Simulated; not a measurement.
# BiTlYIO4, a composed functional: a self-consistent calculation at fixed positions

Program: an electronic-structure code (development build), plane waves with its own PAW datasets. The cell is a crystal's, with a point defect. It was generated, and needn't be a real material.

## Input

Lengths are in Å, energies in eV and positions fractional. Keys for the starting density, mixing and convergence are left out.

```yaml
crystal:
  lattice:
    - [3.986128, -0.003797, 0.001073]
    - [-0.003797, 3.995859, -0.003612]
    - [0.002629, -0.008851, 9.770832]
  atoms:
    - { symbol: Bi, position: [0.52404, 0.509546, 0.737888] }
    - { symbol: Tl, position: [0.527026, 0.511171, 0.250226] }
    - { symbol: "Y", position: [0.996972, 0.001811, 0.999847] }
    - { symbol: I, position: [0.999755, 0.97903, 0.498159] }
    - { symbol: O, position: [0.501795, 0.997628, 0.855741] }
    - { symbol: O, position: [0.008863, 0.480232, 0.862113] }
    - { symbol: O, position: [0.512663, 0.00551, 0.143706] }
    - { symbol: O, position: [0.984299, 0.498016, 0.148629] }
kpoints:
  mp_grid: { grid: [5, 5, 2], shift: [0.0, 0.0, 0.0] }
magnetization:
  spin_polarized: false
scf:
  occupations: { method: fermi_dirac, width: 0.083 }
  lower_state_search: "off"
hamiltonian:
  pseudopotentials: { kind: paw }
  xc: { exchange: r2scan, correlation: pbe }
basis:
  ecutwfc: 500
```

## Result

- Free energy: -37531.0925 eV per cell, -4691.3866 eV per atom (its zero depends on the PAW datasets)
- Energy extrapolated to zero smearing: -37531.0919 eV per cell
- Valence electrons: 80
- k-points at the start of the run: 26
- Spin: not polarised

Electrons near each atom are the smooth valence density's integral over a sphere (radii in Å: Bi 1.40, Tl 1.40, Y 1.40, I 1.40, O 0.95). The spheres may overlap, only waves up to 11 Å⁻¹ are summed, and the values aren't ionic charges.

| Atom | Electrons |
|---|---|
| Bi 1 | 12.55 |
| Tl 2 | 11.19 |
| Y 3 | 8.73 |
| I 4 | 15.10 |
| O 5 | 5.69 |
| O 6 | 5.69 |
| O 7 | 5.66 |
| O 8 | 5.67 |

Long-wave Fourier components of the smooth valence density, as its integral over the cell times exp(-iG·r), in electrons:

| h k l | d, Å | Re | Im |
|---|---|---|---|
| 0 0 1 | 9.771 | 7.48 | 1.32 |
| 0 0 2 | 4.885 | -4.52 | -1.25 |
| 0 1 0 | 3.996 | 0.70 | 1.95 |
| 1 0 0 | 3.986 | 0.93 | 3.80 |
| 0 1 -1 | 3.701 | -4.82 | -1.18 |
| 0 1 1 | 3.696 | -4.26 | -3.20 |
| 1 0 1 | 3.692 | -3.75 | -1.10 |
| 1 0 -1 | 3.690 | -5.50 | 1.88 |
| 0 0 3 | 3.257 | -20.5 | -0.22 |
| 0 1 -2 | 3.096 | 30.3 | -0.92 |
| 0 1 2 | 3.090 | 30.9 | 1.88 |
| 1 0 2 | 3.089 | 31.9 | -0.76 |
| 1 0 -2 | 3.088 | 29.5 | -4.10 |
| 1 -1 0 | 2.825 | 10.6 | -1.67 |

This state isn't known to be the ground state.
